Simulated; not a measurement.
# As8Mn7AuNa8, r2SCAN: a self-consistent calculation at fixed positions

Program: an electronic-structure code (development build), plane waves with its own PAW datasets. The cell is a crystal's, with a point defect. It was generated, and needn't be a real material.

## Input

Lengths are in Å, energies in eV and positions fractional. Keys for the starting density, mixing and convergence are left out.

```yaml
crystal:
  lattice:
    - [8.34621, 0.03003, -0.133659]
    - [0.03003, 8.379634, -0.022834]
    - [-0.112447, -0.01921, 6.941209]
  atoms:
    - { symbol: As, position: [0.01782, 0.206939, 0.238914], spin: 0.0 }
    - { symbol: As, position: [0.997314, 0.712085, 0.184402], spin: 0.0 }
    - { symbol: As, position: [0.535384, 0.244516, 0.226855], spin: 0.0 }
    - { symbol: As, position: [0.503254, 0.762246, 0.175063], spin: 0.0 }
    - { symbol: As, position: [0.249543, 0.010659, 0.821265], spin: 0.0 }
    - { symbol: As, position: [0.270934, 0.495587, 0.798818], spin: 0.0 }
    - { symbol: As, position: [0.717635, 0.0191, 0.794732], spin: 0.0 }
    - { symbol: As, position: [0.754342, 0.524775, 0.791592], spin: 0.0 }
    - { symbol: Mn, position: [0.995832, 0.993728, 0.024242], spin: 4.5 }
    - { symbol: Mn, position: [0.020226, 0.479747, 0.003694], spin: 4.5 }
    - { symbol: Mn, position: [0.499629, 0.00619, 0.005311], spin: 4.5 }
    - { symbol: Mn, position: [0.496412, 0.49867, 0.968227], spin: 4.5 }
    - { symbol: Au, position: [0.261577, 0.251626, 0.018399], spin: 0.0 }
    - { symbol: Mn, position: [0.240443, 0.757954, 0.979132], spin: 4.5 }
    - { symbol: Mn, position: [0.73926, 0.270171, 0.985112], spin: 4.5 }
    - { symbol: Mn, position: [0.750312, 0.739295, 0.038723], spin: 4.5 }
    - { symbol: Na, position: [0.995386, 0.264047, 0.583615], spin: 0.0 }
    - { symbol: Na, position: [0.99833, 0.777164, 0.669709], spin: 0.0 }
    - { symbol: Na, position: [0.530053, 0.255847, 0.634683], spin: 0.0 }
    - { symbol: Na, position: [0.504798, 0.732016, 0.616463], spin: 0.0 }
    - { symbol: Na, position: [0.237777, 0.01556, 0.399179], spin: 0.0 }
    - { symbol: Na, position: [0.248144, 0.517024, 0.338249], spin: 0.0 }
    - { symbol: Na, position: [0.745562, 0.981729, 0.354585], spin: 0.0 }
    - { symbol: Na, position: [0.739256, 0.46916, 0.343903], spin: 0.0 }
kpoints:
  mp_grid: { grid: [2, 2, 3], shift: [0.5, 0.0, 0.0] }
magnetization:
  spin_polarized: true
scf:
  occupations: { method: fermi_dirac }
hamiltonian:
  pseudopotentials: { kind: paw }
  xc: r2scan
basis:
  ecutwfc: 500
```

## Result

- Free energy: -91327.9073 eV per cell, -3805.3295 eV per atom (its zero depends on the PAW datasets)
- Energy extrapolated to zero smearing: -91327.8232 eV per cell
- Valence electrons: 316
- k-points at the start of the run: 6
- Spin: collinear

Electrons near each atom are the smooth valence density's integral over a sphere (radii in Å: As 1.40, Mn 1.40, Au 1.40, Na 1.40). The spheres may overlap, only waves up to 11 Å⁻¹ are summed, and the values aren't ionic charges. The spin moments are the program's own, from other spheres that don't overlap.

| Atom | Electrons | Spin moment, μB |
|---|---|---|
| As 1 | 14.33 | -0.02 |
| As 2 | 14.48 | 0.00 |
| As 3 | 14.27 | -0.03 |
| As 4 | 14.43 | -0.01 |
| As 5 | 14.43 | -0.03 |
| As 6 | 14.45 | -0.01 |
| As 7 | 14.26 | -0.01 |
| As 8 | 14.29 | 0.01 |
| Mn 9 | 14.24 | 3.79 |
| Mn 10 | 14.25 | 3.81 |
| Mn 11 | 14.52 | 3.49 |
| Mn 12 | 14.47 | 3.52 |
| Au 13 | 18.07 | 0.03 |
| Mn 14 | 14.36 | -3.69 |
| Mn 15 | 14.27 | -3.80 |
| Mn 16 | 14.50 | -3.56 |
| Na 17 | 8.36 | 0.01 |
| Na 18 | 8.26 | 0.00 |
| Na 19 | 8.35 | 0.00 |
| Na 20 | 8.25 | 0.01 |
| Na 21 | 8.30 | 0.00 |
| Na 22 | 8.28 | 0.01 |
| Na 23 | 8.31 | 0.00 |
| Na 24 | 8.34 | 0.00 |

Long-wave Fourier components of the smooth valence density, as the integral over the cell of the density times exp(-iG·r), in electrons:

| h k l | d, Å | Re | Im |
|---|---|---|---|
| 0 1 0 | 8.379 | -0.50 | -6.96 |
| 1 0 0 | 8.343 | -5.47 | -1.20 |
| 0 0 1 | 6.938 | 102 | -4.78 |
| 1 1 0 | 5.933 | -1.45 | 1.25 |
| 1 -1 0 | 5.891 | 2.86 | -3.93 |
| 1 0 -1 | 5.421 | -6.68 | 1.75 |
| 0 1 -1 | 5.358 | 1.05 | 10.8 |
| 0 1 1 | 5.330 | -5.44 | 0.80 |
| 1 0 1 | 5.252 | -0.93 | -15.8 |
| 1 1 -1 | 4.570 | -5.07 | -1.57 |
| 1 -1 -1 | 4.534 | -3.82 | -3.23 |
| 1 1 1 | 4.451 | -9.56 | 12.6 |
| 1 -1 1 | 4.449 | 5.74 | -9.89 |
| 0 2 0 | 4.190 | -0.54 | -7.99 |

This state isn't known to be the ground state.
